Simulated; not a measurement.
# SiCsI3, Hartree-Fock: a self-consistent calculation at fixed positions

Program: an electronic-structure code (development build), plane waves with its own PAW datasets. The cell is a known structure type with other elements put in, then strained and with its atoms displaced. It was generated, and needn't be a real material.

## Input

Lengths are in Å, energies in eV and positions fractional. Keys for the starting density, mixing and convergence are left out.

```yaml
crystal:
  lattice:
    - [6.121316, 0.113445, -0.011308]
    - [0.113445, 6.076991, -0.073919]
    - [-0.011308, -0.073919, 6.127417]
  atoms:
    - { symbol: Si, position: [0.958566, 0.031372, 0.016998] }
    - { symbol: Cs, position: [0.505008, 0.511855, 0.473858] }
    - { symbol: I, position: [0.471679, 0.000917, 0.003383] }
    - { symbol: I, position: [0.960658, 0.512667, 0.980606] }
    - { symbol: I, position: [0.968087, 0.009462, 0.473039] }
kpoints:
  mp_grid: { grid: [2, 2, 2], shift: [0, 0, 0] }
magnetization:
  spin_polarized: false
scf:
  occupations: { method: gaussian, width: 0.0183 }
hamiltonian:
  pseudopotentials: { kind: paw }
  xc: hf
basis:
  ecutwfc: 420
```

## Result

The hybrid ran on the mesh above. Its free energy and density were then corrected to a 3×3×3 mesh, by adding the change that a PBE run showed between the two meshes.

- Free energy: -28584.6342 eV per cell, -5716.9268 eV per atom (its zero depends on the PAW datasets)
- Valence electrons: 64
- k-points at the start of the run: 8
- Spin: not polarised

Electrons near each atom are the smooth valence density's integral over a sphere (radii in Å: Si 1.40, Cs 1.40, I 1.40). The spheres may overlap, only waves up to 11 Å⁻¹ are summed, and the values aren't ionic charges.

| Atom | Electrons |
|---|---|
| Si 1 | 2.49 |
| Cs 2 | 6.65 |
| I 3 | 15.09 |
| I 4 | 15.11 |
| I 5 | 15.10 |

Long-wave Fourier components of the smooth valence density, as its integral over the cell times exp(-iG·r), in electrons:

| h k l | d, Å | Re | Im |
|---|---|---|---|
| 0 0 1 | 6.126 | 11.1 | -2.35 |
| 1 0 0 | 6.118 | 10.3 | 4.83 |
| 0 1 0 | 6.072 | 10.8 | 0.19 |
| 1 1 0 | 4.392 | -6.01 | -3.02 |
| 0 1 -1 | 4.366 | -5.77 | 4.41 |
| 1 0 -1 | 4.335 | -6.25 | -1.70 |
| 1 0 1 | 4.322 | -6.10 | -1.11 |
| 0 1 1 | 4.262 | -6.23 | -2.38 |
| 1 -1 0 | 4.232 | -5.96 | -2.21 |
| 1 1 -1 | 3.603 | -37.3 | -1.13 |
| 1 1 1 | 3.537 | -36.0 | -8.79 |
| 1 -1 1 | 3.506 | -34.6 | -11.9 |
| 1 -1 -1 | 3.458 | -36.1 | -4.52 |
| 0 0 2 | 3.063 | 33.7 | 6.39 |

This state isn't known to be the ground state.
